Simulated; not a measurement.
# Sb2Te3BrNi4, a composed functional: a self-consistent calculation at fixed positions

Program: an electronic-structure code (development build), plane waves with its own PAW datasets. The cell is a crystal's, with a point defect. It was generated, and needn't be a real material.

## Input

Lengths are in Å, energies in eV and positions fractional. Keys for the starting density, mixing and convergence are left out.

```yaml
crystal:
  lattice:
    - [3.882954, -0.038846, 0.004046]
    - [-1.975119, 3.407267, 0.069864]
    - [0.016209, 0.3325, 15.990509]
  atoms:
    - { symbol: Sb, position: [0.36895, 0.699066, 0.259486] }
    - { symbol: Sb, position: [0.654522, 0.23917, 0.742171] }
    - { symbol: Te, position: [0.28806, 0.674756, 0.575614] }
    - { symbol: Br, position: [0.620918, 0.307348, 0.069203] }
    - { symbol: Te, position: [0.408037, 0.780439, 0.921245] }
    - { symbol: Te, position: [0.639289, 0.311906, 0.399558] }
    - { symbol: Ni, position: [0.098772, 0.018641, 0.166929] }
    - { symbol: Ni, position: [0.092949, 0.979551, 0.666827] }
    - { symbol: Ni, position: [0.045057, 0.065517, 0.331188] }
    - { symbol: Ni, position: [0.961787, 0.897528, 0.842931] }
kpoints:
  mp_grid: { grid: [3, 3, 1], shift: [0, 0, 0] }
magnetization:
  spin_polarized: false
scf:
  occupations: { method: methfessel_paxton, width: 0.0454 }
hamiltonian:
  pseudopotentials: { kind: paw }
  xc: { preset: r2scan0, exx: 0.228 }
basis:
  ecutwfc: 500
```

## Result

The hybrid ran on the mesh above. Its free energy and density were then corrected to a 5×5×2 mesh, by adding the change that an r2SCAN run showed between the two meshes.

- Free energy: -60144.6724 eV per cell, -6014.4672 eV per atom (its zero depends on the PAW datasets)
- Valence electrons: 157
- k-points at the start of the run: 5
- Spin: not polarised

Electrons near each atom are the smooth valence density's integral over a sphere (radii in Å: Sb 1.40, Te 1.40, Br 1.40, Ni 1.38). The spheres may overlap, only waves up to 11 Å⁻¹ are summed, and the values aren't ionic charges.

| Atom | Electrons |
|---|---|
| Sb 1 | 13.22 |
| Sb 2 | 13.18 |
| Te 3 | 14.11 |
| Br 4 | 6.12 |
| Te 5 | 14.15 |
| Te 6 | 14.24 |
| Ni 7 | 17.56 |
| Ni 8 | 18.06 |
| Ni 9 | 18.28 |
| Ni 10 | 17.92 |

Long-wave Fourier components of the smooth valence density, as its integral over the cell times exp(-iG·r), in electrons:

| h k l | d, Å | Re | Im |
|---|---|---|---|
| 0 0 1 | 15.980 | -7.09 | 1.82 |
| 0 0 2 | 7.990 | -35.3 | 10.5 |
| 0 0 3 | 5.327 | 9.03 | 12.1 |
| 0 0 4 | 3.995 | -29.9 | 3.55 |
| 1 -1 0 | 3.397 | 17.0 | -14.9 |
| 0 1 0 | 3.385 | 43.1 | 9.12 |
| 0 1 1 | 3.340 | -4.61 | 14.6 |
| 1 0 0 | 3.339 | 19.4 | -21.4 |
| 1 -1 -1 | 3.336 | -3.40 | 12.0 |
| 1 -1 1 | 3.311 | 13.6 | -8.07 |
| 1 0 1 | 3.284 | -9.66 | 3.98 |
| 0 1 -1 | 3.284 | 20.2 | 7.95 |
| 1 0 -1 | 3.254 | 8.00 | 2.66 |
| 0 0 5 | 3.196 | -2.25 | 8.40 |

This state isn't known to be the ground state.
